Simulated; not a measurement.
# Pd2Si2Th, PBE: a self-consistent calculation at fixed positions

Program: an electronic-structure code (development build), plane waves with its own PAW datasets. The cell is strained, with displaced atoms. It was generated, and needn't be a real material.

## Input

Lengths are in Å, energies in eV and positions fractional. Keys for the starting density, mixing and convergence are left out.

```yaml
crystal:
  lattice:
    - [0.003068, 4.190983, 0.015398]
    - [4.202087, 0.003068, 0.010048]
    - [2.090675, 2.078785, -4.952741]
  atoms:
    - { symbol: Pd, position: [0.731914, 0.290775, 0.506491] }
    - { symbol: Pd, position: [0.20432, 0.815212, 0.480792] }
    - { symbol: Si, position: [0.386862, 0.390599, 0.289569] }
    - { symbol: Si, position: [0.591324, 0.611901, 0.694153] }
    - { symbol: Th, position: [0.057089, 0.017285, 0.003266] }
kpoints:
  mp_grid: { grid: [5, 5, 4], shift: [0.5, 0.5, 0.5] }
magnetization:
  spin_polarized: false
scf:
  occupations: { method: fermi_dirac }
  lower_state_search: "off"
hamiltonian:
  pseudopotentials: { kind: paw }
  xc: pbe
basis:
  ecutwfc: 420
```

## Result

- Free energy: -28452.8905 eV per cell, -5690.5781 eV per atom (its zero depends on the PAW datasets)
- Energy extrapolated to zero smearing: -28452.8503 eV per cell
- Valence electrons: 56
- k-points at the start of the run: 50
- Spin: not polarised

Electrons near each atom are the smooth valence density's integral over a sphere (radii in Å: Pd 1.40, Si 1.40, Th 1.40). The spheres may overlap, only waves up to 11 Å⁻¹ are summed, and the values aren't ionic charges.

| Atom | Electrons |
|---|---|
| Pd 1 | 18.03 |
| Pd 2 | 17.84 |
| Si 3 | 3.99 |
| Si 4 | 4.41 |
| Th 5 | 8.55 |

Long-wave Fourier components of the smooth valence density, as its integral over the cell times exp(-iG·r), in electrons:

| h k l | d, Å | Re | Im |
|---|---|---|---|
| 0 0 1 | 4.965 | -24.1 | -1.44 |
| 0 1 0 | 3.877 | 4.84 | -1.30 |
| 1 0 0 | 3.871 | 4.72 | -1.85 |
| 0 1 1 | 3.863 | 4.43 | -0.86 |
| 1 0 1 | 3.851 | -0.32 | -3.44 |
| 1 1 1 | 2.970 | -17.9 | 0.66 |
| 1 -1 0 | 2.965 | -14.0 | -12.4 |
| 1 0 -1 | 2.607 | 3.53 | -0.90 |
| 0 1 -1 | 2.606 | 0.75 | 0.91 |
| 0 1 2 | 2.594 | 2.18 | 0.18 |
| 1 0 2 | 2.588 | 8.52 | 0.59 |
| 1 1 0 | 2.558 | 22.5 | -3.78 |
| 1 -1 -1 | 2.548 | 19.7 | 8.99 |
| 1 -1 1 | 2.544 | 18.3 | 9.95 |

This state isn't known to be the ground state.
